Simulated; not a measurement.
# S4Ge6, r2SCAN: a self-consistent calculation at fixed positions

Program: an electronic-structure code (development build), plane waves with its own PAW datasets. The cell is a known structure type with other elements put in, then strained and with its atoms displaced. It was generated, and needn't be a real material.

## Input

Lengths are in Å, energies in eV and positions fractional. Keys for the starting density, mixing and convergence are left out.

```yaml
crystal:
  lattice:
    - [6.255847, 0.102807, -0.13988]
    - [0.050262, 3.017015, 0.04694]
    - [-2.587807, 0.09366, 8.901743]
  atoms:
    - { symbol: S, position: [0.269427, 0.189741, 0.966121] }
    - { symbol: S, position: [0.758302, 0.773319, 0.023671] }
    - { symbol: Ge, position: [0.67175, 0.227385, 0.473917] }
    - { symbol: Ge, position: [0.314538, 0.768036, 0.544539] }
    - { symbol: Ge, position: [0.989773, 0.273602, 0.337693] }
    - { symbol: Ge, position: [0.001881, 0.767923, 0.683166] }
    - { symbol: S, position: [0.529926, 0.193491, 0.677234] }
    - { symbol: S, position: [0.464006, 0.755776, 0.292627] }
    - { symbol: Ge, position: [0.917201, 0.208775, 0.866384] }
    - { symbol: Ge, position: [0.137481, 0.770472, 0.11836] }
kpoints:
  mp_grid: { grid: [3, 6, 2], shift: [0.5, 0.5, 0.0] }
magnetization:
  spin_polarized: false
scf:
  occupations: { method: fermi_dirac }
  lower_state_search: "off"
hamiltonian:
  pseudopotentials: { kind: paw }
  xc: r2scan
basis:
  ecutwfc: 500
```

## Result

- Free energy: -29434.1491 eV per cell, -2943.4149 eV per atom (its zero depends on the PAW datasets)
- Energy extrapolated to zero smearing: -29434.0989 eV per cell
- Valence electrons: 108
- k-points at the start of the run: 18
- Spin: not polarised

Electrons near each atom are the smooth valence density's integral over a sphere (radii in Å: S 1.32, Ge 1.40). The spheres may overlap, only waves up to 11 Å⁻¹ are summed, and the values aren't ionic charges.

| Atom | Electrons |
|---|---|
| S 1 | 5.62 |
| S 2 | 5.39 |
| Ge 3 | 13.22 |
| Ge 4 | 13.49 |
| Ge 5 | 12.73 |
| Ge 6 | 13.08 |
| S 7 | 5.80 |
| S 8 | 5.58 |
| Ge 9 | 13.57 |
| Ge 10 | 13.49 |

Long-wave Fourier components of the smooth valence density, as its integral over the cell times exp(-iG·r), in electrons:

| h k l | d, Å | Re | Im |
|---|---|---|---|
| 0 0 1 | 8.838 | -12.7 | 3.15 |
| 1 0 0 | 5.964 | 23.3 | -3.20 |
| 1 0 -1 | 5.824 | 20.3 | -6.09 |
| 0 0 2 | 4.419 | 8.97 | -1.35 |
| 1 0 1 | 4.371 | 8.60 | 0.18 |
| 1 0 -2 | 4.208 | 3.25 | -5.91 |
| 1 0 2 | 3.128 | -33.2 | 4.25 |
| 2 0 -1 | 3.125 | 10.8 | -3.98 |
| 1 0 -3 | 3.028 | 4.92 | 5.95 |
| 0 1 0 | 3.015 | 8.23 | 0.70 |
| 2 0 0 | 2.982 | 10.1 | -0.10 |
| 0 0 3 | 2.946 | -1.16 | -1.37 |
| 2 0 -2 | 2.912 | -15.8 | -11.6 |
| 0 1 1 | 2.881 | -1.01 | 6.57 |

This state isn't known to be the ground state.
